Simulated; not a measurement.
# Ba2ZnI2, r2SCAN: a self-consistent calculation at fixed positions

Program: an electronic-structure code (development build), plane waves with its own PAW datasets. The cell is a known structure type with other elements put in, at an estimated volume. It was generated, and needn't be a real material.

## Input

Lengths are in Å, energies in eV and positions fractional. Keys for the starting density, mixing and convergence are left out.

```yaml
crystal:
  lattice:
    - [0.0, 4.952725, 0.0]
    - [4.952725, 0.0, 0.0]
    - [2.476363, 2.476363, -7.786348]
  atoms:
    - { symbol: Ba, position: [0.3443, 0.3443, 0.3114] }
    - { symbol: Ba, position: [0.6557, 0.6557, 0.6886] }
    - { symbol: Zn, position: [0.0, 0.0, 0.0] }
    - { symbol: I, position: [0.1411, 0.1411, 0.7178] }
    - { symbol: I, position: [0.8589, 0.8589, 0.2822] }
kpoints:
  mp_grid: { grid: [4, 4, 3], shift: [0.5, 0.5, 0.0] }
magnetization:
  spin_polarized: false
scf:
  occupations: { method: fermi_dirac }
  lower_state_search: "off"
hamiltonian:
  pseudopotentials: { kind: paw }
  xc: r2scan
basis:
  ecutwfc: 500
```

## Result

- Free energy: -30311.1167 eV per cell, -6062.2233 eV per atom (its zero depends on the PAW datasets)
- Energy extrapolated to zero smearing: -30311.0477 eV per cell
- Valence electrons: 66
- k-points at the start of the run: 16
- Spin: not polarised

Electrons near each atom are the smooth valence density's integral over a sphere (radii in Å: Ba 1.40, Zn 1.40, I 1.40). The spheres may overlap, only waves up to 11 Å⁻¹ are summed, and the values aren't ionic charges.

| Atom | Electrons |
|---|---|
| Ba 1 | 7.42 |
| Ba 2 | 7.42 |
| Zn 3 | 11.81 |
| I 4 | 15.34 |
| I 5 | 15.34 |

Long-wave Fourier components of the smooth valence density, as its integral over the cell times exp(-iG·r), in electrons:

| h k l | d, Å | Re | Im |
|---|---|---|---|
| 0 0 1 | 7.786 | -1.08 | 0.00 |
| 0 1 0 | 4.720 | 20.3 | 0.00 |
| 0 1 1 | 4.720 | 20.3 | 0.00 |
| 1 0 0 | 4.720 | 20.3 | 0.00 |
| 1 0 1 | 4.720 | 20.3 | 0.00 |
| 0 0 2 | 3.893 | -19.6 | 0.00 |
| 0 1 2 | 3.583 | -2.58 | 0.00 |
| 0 1 -1 | 3.583 | -2.58 | 0.00 |
| 1 0 2 | 3.583 | -2.58 | 0.00 |
| 1 0 -1 | 3.583 | -2.58 | 0.00 |
| 1 1 1 | 3.502 | 40.4 | 0.00 |
| 1 -1 0 | 3.502 | 40.5 | 0.00 |
| 1 1 0 | 3.194 | 1.47 | 0.00 |
| 1 -1 1 | 3.194 | 1.47 | 0.00 |

This state isn't known to be the ground state.
